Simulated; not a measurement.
# F3Bi, a composed functional: a self-consistent calculation at fixed positions

Program: an electronic-structure code (development build), plane waves with its own PAW datasets. The cell matches entry 1534377 of the Crystallography Open Database, at 1.038 times its volume per atom.

## Input

Lengths are in Å, energies in eV and positions fractional. Keys for the starting density, mixing and convergence are left out.

```yaml
crystal:
  lattice:
    - [0.0, 2.96669984, 2.96669984]
    - [2.96669984, 0.0, 2.96669984]
    - [2.96669984, 2.96669984, 0.0]
  atoms:
    - { symbol: F, position: [0.25, 0.25, 0.25] }
    - { symbol: F, position: [0.75, 0.75, 0.75] }
    - { symbol: Bi, position: [0.0, 0.0, 0.0] }
    - { symbol: F, position: [0.5, 0.5, 0.5] }
kpoints:
  mp_grid: { grid: [5, 5, 5], shift: [0.0, 0.0, 0.0] }
magnetization:
  spin_polarized: false
scf:
  occupations: { method: fermi_dirac }
  lower_state_search: "off"
hamiltonian:
  pseudopotentials: { kind: paw }
  xc: { exchange: r2scan, correlation: pbe }
basis:
  ecutwfc: 500
```

## Result

- Free energy: -14839.1026 eV per cell, -3709.7756 eV per atom (its zero depends on the PAW datasets)
- Energy extrapolated to zero smearing: -14839.1026 eV per cell
- Valence electrons: 36
- k-points at the start of the run: 10
- Spin: not polarised

Electrons near each atom are the smooth valence density's integral over a sphere (radii in Å: F 0.96, Bi 1.40). The spheres may overlap, only waves up to 11 Å⁻¹ are summed, and the values aren't ionic charges.

| Atom | Electrons |
|---|---|
| F 1 | 6.71 |
| F 2 | 6.71 |
| Bi 3 | 12.15 |
| F 4 | 6.70 |

Long-wave Fourier components of the smooth valence density, as its integral over the cell times exp(-iG·r), in electrons:

| h k l | d, Å | Re | Im |
|---|---|---|---|
| 1 1 1 | 3.426 | 2.78 | 0.00 |
| 0 0 1 | 3.426 | 2.78 | 0.00 |
| 0 1 0 | 3.426 | 2.78 | 0.00 |
| 1 0 0 | 3.426 | 2.78 | 0.00 |
| 0 1 1 | 2.967 | 2.25 | 0.00 |
| 1 0 1 | 2.967 | 2.25 | 0.00 |
| 1 1 0 | 2.967 | 2.25 | 0.00 |
| 1 1 2 | 2.098 | 17.6 | 0.00 |
| 1 -1 0 | 2.098 | 17.6 | 0.00 |
| 0 1 -1 | 2.098 | 17.6 | 0.00 |
| 1 0 -1 | 2.098 | 17.6 | 0.00 |
| 1 2 1 | 2.098 | 17.6 | 0.00 |
| 2 1 1 | 2.098 | 17.6 | 0.00 |
| 0 1 2 | 1.789 | 0.18 | 0.00 |

This state isn't known to be the ground state.
